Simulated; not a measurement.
# Ag4O4Ni2, PBE +U: a self-consistent calculation at fixed positions

Program: an electronic-structure code (development build), plane waves with its own PAW datasets. The cell matches entry 1528977 of the Crystallography Open Database, at 0.965 times its volume per atom.

## Input

Lengths are in Å, energies in eV and positions fractional. Keys for the starting density, mixing and convergence are left out.

```yaml
crystal:
  lattice:
    - [0.0, 1.66289449, 15.87022186]
    - [-1.44010742, -0.83144724, 15.87022186]
    - [1.44010742, -0.83144724, 15.87022186]
  atoms:
    - { symbol: Ag, position: [0.10685, 0.10685, 0.10685], spin: 0.0 }
    - { symbol: Ag, position: [0.60685, 0.60685, 0.60685], spin: 0.0 }
    - { symbol: Ag, position: [0.39315, 0.39315, 0.39315], spin: 0.0 }
    - { symbol: Ag, position: [0.89315, 0.89315, 0.89315], spin: 0.0 }
    - { symbol: O, position: [0.1881, 0.1881, 0.1881], spin: 0.0 }
    - { symbol: O, position: [0.6881, 0.6881, 0.6881], spin: 0.0 }
    - { symbol: O, position: [0.3119, 0.3119, 0.3119], spin: 0.0 }
    - { symbol: O, position: [0.8119, 0.8119, 0.8119], spin: 0.0 }
    - { symbol: Ni, position: [0.0, 0.0, 0.0], spin: 2.0 }
    - { symbol: Ni, position: [0.5, 0.5, 0.5], spin: -2.0 }
kpoints:
  mp_grid: { grid: [7, 7, 7], shift: [0.0, 0.0, 0.0] }
magnetization:
  spin_polarized: true
scf:
  occupations: { method: fermi_dirac }
hamiltonian:
  pseudopotentials: { kind: paw }
  xc: pbe
  hubbard:
    projectors: all-electron-ortho-atomic
    sites: [{ species: Ni, l: d, u: 7.11, j: 0.94 }]
basis:
  ecutwfc: 420
```

## Result

- Free energy: -44301.3178 eV per cell, -4430.1318 eV per atom (its zero depends on the PAW datasets)
- Energy extrapolated to zero smearing: -44301.2601 eV per cell
- Valence electrons: 136
- k-points at the start of the run: 44
- Spin: collinear
- Total spin moment of the cell: about 0.0 μB

Electrons near each atom are the smooth valence density's integral over a sphere (radii in Å: Ag 1.40, O 0.95, Ni 1.38). The spheres may overlap, only waves up to 11 Å⁻¹ are summed, and the values aren't ionic charges. The spin moments are the program's own, from other spheres that don't overlap.

| Atom | Electrons | Spin moment, μB |
|---|---|---|
| Ag 1 | 18.08 | 0.02 |
| Ag 2 | 18.08 | -0.02 |
| Ag 3 | 18.08 | -0.02 |
| Ag 4 | 18.08 | 0.02 |
| O 5 | 5.67 | 0.14 |
| O 6 | 5.67 | -0.14 |
| O 7 | 5.67 | -0.14 |
| O 8 | 5.67 | 0.14 |
| Ni 9 | 18.43 | 1.45 |
| Ni 10 | 18.43 | -1.45 |

Long-wave Fourier components of the smooth valence density, as its integral over the cell times exp(-iG·r), in electrons:

| h k l | d, Å | Re | Im |
|---|---|---|---|
| 2 2 2 | 7.935 | 5.21 | 0.00 |
| 4 4 4 | 3.968 | 17.4 | 0.00 |
| 6 6 6 | 2.645 | 53.2 | 0.00 |
| 1 0 1 | 2.481 | 23.2 | 0.00 |
| 1 1 0 | 2.481 | 23.2 | 0.00 |
| 0 1 1 | 2.481 | 23.2 | 0.00 |
| 1 1 2 | 2.441 | -13.7 | 0.00 |
| 1 2 1 | 2.441 | -13.7 | 0.00 |
| 2 1 1 | 2.441 | -13.7 | 0.00 |
| 3 2 3 | 2.300 | 33.3 | 0.00 |
| 2 3 3 | 2.300 | 33.3 | 0.00 |
| 3 3 2 | 2.300 | 33.3 | 0.00 |
| 3 3 4 | 2.209 | 67.1 | 0.00 |
| 3 4 3 | 2.209 | 67.1 | 0.00 |

This state isn't known to be the ground state.
